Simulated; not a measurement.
# CdHgO2Cu, r2SCAN +U: a self-consistent calculation at fixed positions

Program: an electronic-structure code (development build), plane waves with its own PAW datasets. The cell is a crystal's, with a point defect. It was generated, and needn't be a real material.

## Input

Lengths are in Å, energies in eV and positions fractional. Keys for the starting density, mixing and convergence are left out.

```yaml
crystal:
  lattice:
    - [3.080542, 1.816764, 0.002263]
    - [3.068774, -1.796538, -0.013559]
    - [0.145105, -0.026485, -6.12644]
  atoms:
    - { symbol: Cd, position: [0.990442, 0.998262, 0.005517] }
    - { symbol: Hg, position: [0.484536, 0.496111, 0.502023] }
    - { symbol: O, position: [0.321766, 0.333866, 0.202852] }
    - { symbol: O, position: [0.64375, 0.677005, 0.791467] }
    - { symbol: Cu, position: [0.682559, 0.901994, 0.308542] }
kpoints:
  mp_grid: { grid: [6, 6, 3], shift: [0.5, 0.5, 0.0] }
magnetization:
  spin_polarized: true
scf:
  occupations: { method: gaussian, width: 0.0276 }
hamiltonian:
  pseudopotentials: { kind: paw }
  xc: r2scan
  hubbard:
    projectors: all-electron-ortho-atomic
    sites: [{ species: Cu, l: d, u_eff: 6.15 }]
basis:
  ecutwfc: 500
```

## Result

- Free energy: -29856.8448 eV per cell, -5971.3690 eV per atom (its zero depends on the PAW datasets)
- Energy extrapolated to zero smearing: -29856.8446 eV per cell
- Valence electrons: 71
- k-points at the start of the run: 54
- Spin: collinear, with every site's spin moment under 0.01 μB

Electrons near each atom are the smooth valence density's integral over a sphere (radii in Å: Cd 1.40, Hg 1.40, O 0.95, Cu 1.40). The spheres may overlap, only waves up to 11 Å⁻¹ are summed, and the values aren't ionic charges.

| Atom | Electrons |
|---|---|
| Cd 1 | 18.69 |
| Hg 2 | 19.00 |
| O 3 | 5.90 |
| O 4 | 5.56 |
| Cu 5 | 20.61 |

Eigenvalues of the Hubbard occupation matrices (spin up; spin down):

- Cu 5 3d: 0.94 0.99 0.99 0.99 1.00; 0.94 0.99 0.99 0.99 1.00

Long-wave Fourier components of the smooth valence density, as its integral over the cell times exp(-iG·r), in electrons:

| h k l | d, Å | Re | Im |
|---|---|---|---|
| 0 0 1 | 6.126 | -2.96 | -16.7 |
| 1 0 0 | 3.124 | -9.97 | 12.7 |
| 0 1 0 | 3.106 | 8.74 | 8.59 |
| 1 1 0 | 3.074 | 9.02 | 9.63 |
| 0 0 2 | 3.063 | 7.67 | 8.43 |
| 0 1 1 | 2.793 | 19.6 | -13.7 |
| 1 0 1 | 2.789 | 30.4 | 1.01 |
| 1 0 -1 | 2.777 | 20.0 | -7.06 |
| 1 1 1 | 2.776 | 18.1 | 8.43 |
| 0 1 -1 | 2.748 | 18.5 | 8.44 |
| 1 1 -1 | 2.720 | -9.17 | -14.3 |
| 0 1 2 | 2.204 | -11.3 | 0.85 |
| 1 1 2 | 2.198 | 29.1 | -10.2 |
| 1 0 2 | 2.193 | -2.40 | -12.5 |

This state isn't known to be the ground state.
